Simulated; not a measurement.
# Ta2O5, PBE0: a self-consistent calculation at fixed positions

Program: an electronic-structure code (development build), plane waves with its own PAW datasets. The cell is strained, with displaced atoms. It was generated, and needn't be a real material.

## Input

Lengths are in Å, energies in eV and positions fractional. Keys for the starting density, mixing and convergence are left out.

```yaml
crystal:
  lattice:
    - [2.64569138, 2.38002148, 0.02331441]
    - [2.59105263, -2.3192655, 0.04198726]
    - [1.76276615, 0.0433537, -5.68063007]
  atoms:
    - { symbol: Ta, position: [0.22032101, 0.20506283, 0.73105991] }
    - { symbol: Ta, position: [0.78273262, 0.77764195, 0.27446041] }
    - { symbol: O, position: [0.3474942, 0.02224746, 0.06381051] }
    - { symbol: O, position: [0.96838864, 0.65414495, 0.93141816] }
    - { symbol: O, position: [0.76294591, 0.40215566, 0.67853088] }
    - { symbol: O, position: [0.58649229, 0.22461137, 0.32453955] }
    - { symbol: O, position: [0.20143755, 0.79541802, 0.50085355] }
kpoints:
  mp_grid: { grid: [4, 4, 2], shift: [0, 0, 0] }
magnetization:
  spin_polarized: false
scf:
  occupations: { method: methfessel_paxton, width: 0.0453 }
hamiltonian:
  pseudopotentials: { kind: paw }
  xc: pbe0
basis:
  ecutwfc: 420
```

## Result

The hybrid ran on the mesh above. Its free energy and density were then corrected to a 5×5×3 mesh, by adding the change that a PBE run showed between the two meshes.

- Free energy: -22698.5790 eV per cell, -3242.6541 eV per atom (its zero depends on the PAW datasets)
- Valence electrons: 56
- k-points at the start of the run: 20
- Spin: not polarised

Electrons near each atom are the smooth valence density's integral over a sphere (radii in Å: Ta 1.40, O 0.95). The spheres may overlap, only waves up to 11 Å⁻¹ are summed, and the values aren't ionic charges.

| Atom | Electrons |
|---|---|
| Ta 1 | 11.68 |
| Ta 2 | 11.85 |
| O 3 | 5.76 |
| O 4 | 5.77 |
| O 5 | 5.98 |
| O 6 | 6.06 |
| O 7 | 5.83 |

Long-wave Fourier components of the smooth valence density, as its integral over the cell times exp(-iG·r), in electrons:

| h k l | d, Å | Re | Im |
|---|---|---|---|
| 0 0 1 | 5.702 | -2.93 | 0.29 |
| 1 0 0 | 3.465 | 2.53 | -0.34 |
| 0 1 0 | 3.397 | 3.48 | 0.59 |
| 1 0 1 | 3.269 | 11.0 | 5.27 |
| 0 1 1 | 3.191 | 10.9 | -4.91 |
| 0 0 2 | 2.851 | -6.50 | 0.63 |
| 1 0 -1 | 2.726 | -6.12 | -7.68 |
| 0 1 -1 | 2.705 | -6.34 | 7.15 |
| 1 1 1 | 2.584 | -1.16 | 0.13 |
| 1 1 0 | 2.510 | -7.21 | -0.19 |
| 1 0 2 | 2.459 | -2.23 | -7.52 |
| 0 1 2 | 2.417 | -2.32 | 7.66 |
| 1 -1 0 | 2.349 | -1.86 | -15.1 |
| 1 1 2 | 2.223 | -3.92 | -0.69 |

This state isn't known to be the ground state.
